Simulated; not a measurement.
# CmAs, PBE: a self-consistent calculation at fixed positions

Program: an electronic-structure code (development build), plane waves with its own PAW datasets. The cell matches entry 1008976 of the Crystallography Open Database, at 0.976 times its volume per atom.

## Input

Lengths are in Å, energies in eV and positions fractional. Keys for the starting density, mixing and convergence are left out.

```yaml
crystal:
  lattice:
    - [0.0, 2.926229, 2.926229]
    - [2.926229, 0.0, 2.926229]
    - [2.926229, 2.926229, 0.0]
  atoms:
    - { symbol: Cm, position: [0.5, 0.5, 0.5] }
    - { symbol: As, position: [0.0, 0.0, 0.0] }
kpoints:
  mp_grid: { grid: [5, 5, 5], shift: [0.0, 0.0, 0.0] }
magnetization:
  spin_polarized: false
scf:
  occupations: { method: fermi_dirac }
  lower_state_search: "off"
hamiltonian:
  pseudopotentials: { kind: paw }
  xc: pbe
basis:
  ecutwfc: 420
```

## Result

- Free energy: -21048.4624 eV per cell, -10524.2312 eV per atom (its zero depends on the PAW datasets)
- Energy extrapolated to zero smearing: -21048.1277 eV per cell
- Valence electrons: 33
- k-points at the start of the run: 10
- Spin: not polarised

Electrons near each atom are the smooth valence density's integral over a sphere (radii in Å: Cm 1.40, As 1.40). The spheres may overlap, only waves up to 11 Å⁻¹ are summed, and the values aren't ionic charges.

| Atom | Electrons |
|---|---|
| Cm 1 | 15.46 |
| As 2 | 14.21 |

Long-wave Fourier components of the smooth valence density, as its integral over the cell times exp(-iG·r), in electrons:

| h k l | d, Å | Re | Im |
|---|---|---|---|
| 0 1 0 | 3.379 | 0.14 | 0.00 |
| 1 0 0 | 3.379 | 0.14 | 0.00 |
| 1 1 1 | 3.379 | 0.14 | 0.00 |
| 0 0 1 | 3.379 | 0.14 | 0.00 |
| 0 1 1 | 2.926 | 19.2 | 0.00 |
| 1 0 1 | 2.926 | 19.2 | 0.00 |
| 1 1 0 | 2.926 | 19.2 | 0.00 |
| 0 1 -1 | 2.069 | 13.2 | 0.00 |
| 1 0 -1 | 2.069 | 13.2 | 0.00 |
| 1 1 2 | 2.069 | 13.2 | 0.00 |
| 1 2 1 | 2.069 | 13.2 | 0.00 |
| 1 -1 0 | 2.069 | 13.2 | 0.00 |
| 2 1 1 | 2.069 | 13.2 | 0.00 |
| 0 2 1 | 1.765 | 1.93 | 0.00 |

This state isn't known to be the ground state.
